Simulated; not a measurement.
# Mn4Pt3RhN, r2SCAN: a self-consistent calculation at fixed positions

Program: an electronic-structure code (development build), plane waves with its own PAW datasets. The cell is a stack of two films. It was generated, and needn't be a real material.

## Input

Lengths are in Å, energies in eV and positions fractional. Keys for the starting density, mixing and convergence are left out.

```yaml
crystal:
  lattice:
    - [3.847353, -0.018837, -0.015084]
    - [-0.018837, 3.847452, 0.005722]
    - [-0.033495, 0.012705, 8.582522]
  atoms:
    - { symbol: Mn, position: [0.007744, 0.979405, 0.122899], spin: 4.5 }
    - { symbol: Pt, position: [0.499428, 0.528269, 0.121922] }
    - { symbol: Pt, position: [0.405542, 0.977154, 0.314695] }
    - { symbol: Pt, position: [0.946483, 0.461207, 0.329099] }
    - { symbol: Rh, position: [0.353643, 0.945098, 0.606636], spin: 1.0 }
    - { symbol: Mn, position: [0.432438, 0.452618, 0.837369], spin: 4.5 }
    - { symbol: Mn, position: [0.95187, 0.88598, 0.828459], spin: 4.5 }
    - { symbol: Mn, position: [0.011103, 0.464747, 0.572959], spin: 4.5 }
    - { symbol: "N", position: [0.950107, 0.424914, 0.84179] }
kpoints:
  mp_grid: { grid: [5, 5, 2], shift: [0.5, 0.5, 0.0] }
magnetization:
  spin_polarized: true
scf:
  occupations: { method: fermi_dirac }
hamiltonian:
  pseudopotentials: { kind: paw }
  xc: r2scan
basis:
  ecutwfc: 500
```

## Result

- Free energy: -60024.6941 eV per cell, -6669.4105 eV per atom (its zero depends on the PAW datasets)
- Energy extrapolated to zero smearing: -60024.6022 eV per cell
- Valence electrons: 136
- k-points at the start of the run: 26
- Spin: collinear
- Total spin moment of the cell: about -0.3 μB

Electrons near each atom are the smooth valence density's integral over a sphere (radii in Å: Mn 1.40, Pt 1.40, Rh 1.40, N 1.02). The spheres may overlap, only waves up to 11 Å⁻¹ are summed, and the values aren't ionic charges. The spin moments are the program's own, from other spheres that don't overlap.

| Atom | Electrons | Spin moment, μB |
|---|---|---|
| Mn 1 | 14.72 | -3.60 |
| Pt 2 | 17.40 | -0.12 |
| Pt 3 | 17.46 | -0.09 |
| Pt 4 | 17.54 | 0.01 |
| Rh 5 | 16.52 | 0.23 |
| Mn 6 | 14.99 | -2.89 |
| Mn 7 | 15.09 | 2.76 |
| Mn 8 | 15.05 | 3.19 |
| N 9 | 5.13 | -0.05 |

Long-wave Fourier components of the smooth valence density, as its integral over the cell times exp(-iG·r), in electrons:

| h k l | d, Å | Re | Im |
|---|---|---|---|
| 0 0 1 | 8.582 | -0.92 | -7.00 |
| 0 0 2 | 4.291 | -19.7 | -2.28 |
| 0 1 0 | 3.847 | -6.41 | 6.85 |
| 1 0 0 | 3.847 | 8.46 | -14.8 |
| 1 0 -1 | 3.521 | -8.36 | 4.40 |
| 0 1 1 | 3.514 | -4.58 | 0.85 |
| 0 1 -1 | 3.507 | -0.14 | 5.67 |
| 1 0 1 | 3.500 | -1.92 | 12.4 |
| 1 0 -2 | 2.876 | 10.3 | -3.49 |
| 0 1 2 | 2.869 | 0.08 | -9.19 |
| 0 0 3 | 2.861 | -14.4 | 8.72 |
| 0 1 -2 | 2.860 | -8.55 | 5.57 |
| 1 0 2 | 2.853 | -4.80 | 2.82 |
| 1 -1 0 | 2.734 | -1.55 | -9.94 |

This state isn't known to be the ground state.
